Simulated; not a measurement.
# Cu6Rh6As6, a composed functional: a self-consistent calculation at fixed positions

Program: an electronic-structure code (development build), plane waves with its own PAW datasets. The cell is disordered. It was generated, and needn't be a real material.

## Input

Lengths are in Å, energies in eV and positions fractional. Keys for the starting density, mixing and convergence are left out.

```yaml
crystal:
  lattice:
    - [5.999448, 1.236982, -0.604693]
    - [1.126291, 7.086351, 0.00995]
    - [1.258803, 1.092777, 7.345668]
  atoms:
    - { symbol: Cu, position: [0.917259, 0.393508, 0.848042] }
    - { symbol: Cu, position: [0.244049, 0.203439, 0.630108] }
    - { symbol: Cu, position: [0.745743, 0.720781, 0.991767] }
    - { symbol: Cu, position: [0.398928, 0.177959, 0.010078] }
    - { symbol: Cu, position: [0.315049, 0.886653, 0.897376] }
    - { symbol: Cu, position: [0.924675, 0.111859, 0.497286] }
    - { symbol: Rh, position: [0.855783, 0.044028, 0.855313] }
    - { symbol: Rh, position: [0.644701, 0.895378, 0.639133] }
    - { symbol: Rh, position: [0.966006, 0.395783, 0.222216] }
    - { symbol: Rh, position: [0.317695, 0.543005, 0.104489] }
    - { symbol: Rh, position: [0.728525, 0.53387, 0.525042] }
    - { symbol: Rh, position: [0.442871, 0.804199, 0.270438] }
    - { symbol: As, position: [0.043493, 0.038795, 0.15002] }
    - { symbol: As, position: [0.636531, 0.204811, 0.253185] }
    - { symbol: As, position: [0.420585, 0.432167, 0.738088] }
    - { symbol: As, position: [0.205518, 0.543257, 0.446222] }
    - { symbol: As, position: [0.131787, 0.769438, 0.671875] }
    - { symbol: As, position: [0.85597, 0.817095, 0.331376] }
kpoints:
  mp_grid: { grid: [3, 3, 3], shift: [0.0, 0.5, 0.5] }
magnetization:
  spin_polarized: false
scf:
  occupations: { method: fermi_dirac, width: 0.0416 }
  lower_state_search: "off"
hamiltonian:
  pseudopotentials: { kind: paw }
  xc: { exchange: pbe, correlation: lyp }
basis:
  ecutwfc: 420
```

## Result

- Free energy: -107282.7875 eV per cell, -5960.1549 eV per atom (its zero depends on the PAW datasets)
- Energy extrapolated to zero smearing: -107282.7413 eV per cell
- Valence electrons: 306
- k-points at the start of the run: 14
- Spin: not polarised

Electrons near each atom are the smooth valence density's integral over a sphere (radii in Å: Cu 1.40, Rh 1.40, As 1.40). The spheres may overlap, only waves up to 11 Å⁻¹ are summed, and the values aren't ionic charges.

| Atom | Electrons |
|---|---|
| Cu 1 | 18.32 |
| Cu 2 | 18.44 |
| Cu 3 | 18.40 |
| Cu 4 | 18.46 |
| Cu 5 | 18.61 |
| Cu 6 | 18.58 |
| Rh 7 | 16.19 |
| Rh 8 | 16.13 |
| Rh 9 | 16.13 |
| Rh 10 | 16.08 |
| Rh 11 | 16.15 |
| Rh 12 | 16.10 |
| As 13 | 14.31 |
| As 14 | 14.08 |
| As 15 | 14.15 |
| As 16 | 14.24 |
| As 17 | 14.15 |
| As 18 | 14.28 |

Long-wave Fourier components of the smooth valence density, as its integral over the cell times exp(-iG·r), in electrons:

| h k l | d, Å | Re | Im |
|---|---|---|---|
| 0 0 1 | 7.416 | 8.25 | 8.91 |
| 0 1 0 | 6.645 | 11.6 | -1.31 |
| 1 0 0 | 5.759 | 15.5 | 0.92 |
| 0 1 1 | 5.356 | 14.1 | 6.90 |
| 1 1 0 | 5.349 | -5.86 | -7.86 |
| 1 1 1 | 4.697 | -5.34 | -16.6 |
| 1 0 1 | 4.637 | -7.47 | -11.4 |
| 0 1 -1 | 4.622 | 2.51 | -7.61 |
| 1 0 -1 | 4.464 | -26.7 | -9.48 |
| 1 1 -1 | 4.051 | -16.5 | -3.67 |
| 1 -1 0 | 3.762 | 11.6 | 21.8 |
| 0 0 2 | 3.708 | 2.03 | -7.40 |
| 0 1 2 | 3.462 | -12.2 | 6.95 |
| 1 -1 -1 | 3.436 | -21.3 | -27.7 |

This state isn't known to be the ground state.
